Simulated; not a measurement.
# K2Se4Nb2, r2SCAN with spin-orbit coupling: a self-consistent calculation at fixed positions

Program: an electronic-structure code (development build), plane waves with its own PAW datasets. The cell matches entry 1538427 of the Crystallography Open Database, at 0.977 times its volume per atom.

## Input

Lengths are in Å, energies in eV and positions fractional. Keys for the starting density, mixing and convergence are left out.

```yaml
crystal:
  lattice:
    - [3.453398, 0.0, 0.0]
    - [-1.726699, 2.990732, 0.0]
    - [0.0, 0.0, 16.909743]
  atoms:
    - { symbol: K, position: [0.0, 0.0, 0.0] }
    - { symbol: K, position: [0.0, 0.0, 0.5] }
    - { symbol: Se, position: [0.3333, 0.6667, 0.152] }
    - { symbol: Se, position: [0.6666, 0.3333, 0.652] }
    - { symbol: Se, position: [0.3333, 0.6667, 0.348] }
    - { symbol: Se, position: [0.6667, 0.3334, 0.848] }
    - { symbol: Nb, position: [0.0, 0.0, 0.25], spin: 1, spin_axis: [0.0, 0.0, 1.0] }
    - { symbol: Nb, position: [0.0, 0.0, 0.75], spin: 1, spin_axis: [0.0, 0.0, 1.0] }
kpoints:
  mp_grid: { grid: [6, 6, 1], shift: [0.0, 0.0, 0.0] }
magnetization:
  noncollinear: true
  spin_orbit: true
scf:
  occupations: { method: fermi_dirac }
hamiltonian:
  pseudopotentials: { kind: paw_fr }
  xc: r2scan
basis:
  ecutwfc: 500
```

## Result

- Free energy: -34108.8810 eV per cell, -4263.6101 eV per atom (its zero depends on the PAW datasets)
- Energy extrapolated to zero smearing: -34108.8788 eV per cell
- Valence electrons: 108
- k-points at the start of the run: 21
- Spin: spinor wavefunctions, with every site's spin moment under 0.01 μB

Electrons near each atom are the smooth valence density's integral over a sphere (radii in Å: K 1.40, Se 1.40, Nb 1.40). The spheres may overlap, only waves up to 11 Å⁻¹ are summed, and the values aren't ionic charges.

| Atom | Electrons |
|---|---|
| K 1 | 7.91 |
| K 2 | 7.91 |
| Se 3 | 15.29 |
| Se 4 | 15.29 |
| Se 5 | 15.29 |
| Se 6 | 15.29 |
| Nb 7 | 11.44 |
| Nb 8 | 11.44 |

Long-wave Fourier components of the smooth valence density, as its integral over the cell times exp(-iG·r), in electrons:

| h k l | d, Å | Re | Im |
|---|---|---|---|
| 0 0 2 | 8.455 | -27.7 | 0.00 |
| 0 0 4 | 4.227 | -9.95 | 0.00 |
| 0 1 0 | 2.991 | 1.74 | 0.00 |
| 1 0 0 | 2.991 | 1.74 | 0.00 |
| 1 -1 0 | 2.991 | 1.73 | -0.01 |
| 0 1 1 | 2.945 | 30.5 | 0.00 |
| 0 1 -1 | 2.945 | -30.5 | 0.01 |
| 1 0 1 | 2.945 | -30.5 | 0.00 |
| 1 0 -1 | 2.945 | 30.5 | 0.01 |
| 1 -1 1 | 2.945 | 30.5 | 0.01 |
| 1 -1 -1 | 2.945 | -30.5 | -0.01 |
| 0 1 2 | 2.820 | 3.94 | -0.01 |
| 0 1 -2 | 2.820 | 3.95 | 0.00 |
| 1 0 2 | 2.820 | 3.94 | 0.01 |

This state isn't known to be the ground state.
